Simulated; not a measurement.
# K2NaF6Mo, LDA +U: a self-consistent calculation at fixed positions

Program: an electronic-structure code (development build), plane waves with its own PAW datasets. The cell is strained, with displaced atoms. It was generated, and needn't be a real material.

## Input

Lengths are in Å, energies in eV and positions fractional. Keys for the starting density, mixing and convergence are left out.

```yaml
crystal:
  lattice:
    - [0.033595, 4.329622, 4.302289]
    - [4.289841, 0.059484, 4.276399]
    - [4.267212, 4.281103, 0.082113]
  atoms:
    - { symbol: K, position: [0.222179, 0.284612, 0.246056] }
    - { symbol: K, position: [0.712388, 0.757857, 0.790346] }
    - { symbol: Na, position: [0.508439, 0.478889, 0.521969] }
    - { symbol: F, position: [0.792843, 0.191867, 0.248048] }
    - { symbol: F, position: [0.210331, 0.767749, 0.230099] }
    - { symbol: F, position: [0.243747, 0.73264, 0.769424] }
    - { symbol: F, position: [0.805707, 0.208941, 0.773852] }
    - { symbol: F, position: [0.187486, 0.26389, 0.743603] }
    - { symbol: F, position: [0.808219, 0.752591, 0.21019] }
    - { symbol: Mo, position: [0.00915, 0.965186, 0.97523] }
kpoints:
  mp_grid: { grid: [4, 4, 4], shift: [0.5, 0.5, 0.0] }
magnetization:
  spin_polarized: true
  magnetic_field: -11.01
scf:
  occupations: { method: fermi_dirac }
hamiltonian:
  pseudopotentials: { kind: paw }
  xc: lda
  hubbard:
    projectors: all-electron-ortho-atomic
    sites: [{ species: Mo, l: d, u_eff: 0.9 }]
basis:
  ecutwfc: 420
```

## Result

- Free energy: -14070.3738 eV per cell, -1407.0374 eV per atom (its zero depends on the PAW datasets)
- Energy extrapolated to zero smearing: -14070.3676 eV per cell
- Valence electrons: 83
- k-points at the start of the run: 32
- Spin: collinear
- Total spin moment of the cell: about -3.0 μB

Electrons near each atom are the smooth valence density's integral over a sphere (radii in Å: K 1.40, Na 1.40, F 0.96, Mo 1.40). The spheres may overlap, only waves up to 11 Å⁻¹ are summed, and the values aren't ionic charges. The spin moments are the program's own, from other spheres that don't overlap.

| Atom | Electrons | Spin moment, μB |
|---|---|---|
| K 1 | 7.82 | 0.00 |
| K 2 | 7.80 | -0.01 |
| Na 3 | 8.39 | 0.00 |
| F 4 | 6.68 | -0.02 |
| F 5 | 6.73 | -0.05 |
| F 6 | 6.78 | -0.07 |
| F 7 | 6.87 | -0.09 |
| F 8 | 6.70 | -0.04 |
| F 9 | 6.85 | -0.09 |
| Mo 10 | 14.31 | -1.15 |

Eigenvalues of the Hubbard occupation matrices (spin up; spin down):

- Mo 10 4d: 0.15 0.17 0.18 0.24 0.26; 0.26 0.28 0.95 0.97 0.98

Long-wave Fourier components of the smooth valence density, as the integral over the cell of the density times exp(-iG·r), in electrons:

| h k l | d, Å | Re | Im |
|---|---|---|---|
| 1 1 1 | 4.989 | 9.07 | 4.01 |
| 1 0 0 | 4.936 | 13.3 | -0.76 |
| 0 1 0 | 4.897 | 5.19 | 1.99 |
| 0 0 1 | 4.862 | 8.78 | 2.58 |
| 1 0 1 | 4.275 | 17.6 | -1.11 |
| 0 1 1 | 4.261 | 17.1 | 6.50 |
| 1 1 0 | 4.247 | 17.7 | 3.55 |
| 2 1 1 | 3.052 | 16.8 | 1.66 |
| 1 2 1 | 3.028 | 13.1 | -0.24 |
| 1 1 2 | 3.021 | 12.7 | 3.31 |
| 1 -1 0 | 3.014 | 13.9 | 5.55 |
| 1 0 -1 | 2.989 | 14.0 | 3.55 |
| 0 1 -1 | 2.975 | 13.2 | 6.50 |
| 2 1 2 | 2.598 | -0.99 | 5.95 |

This state isn't known to be the ground state.
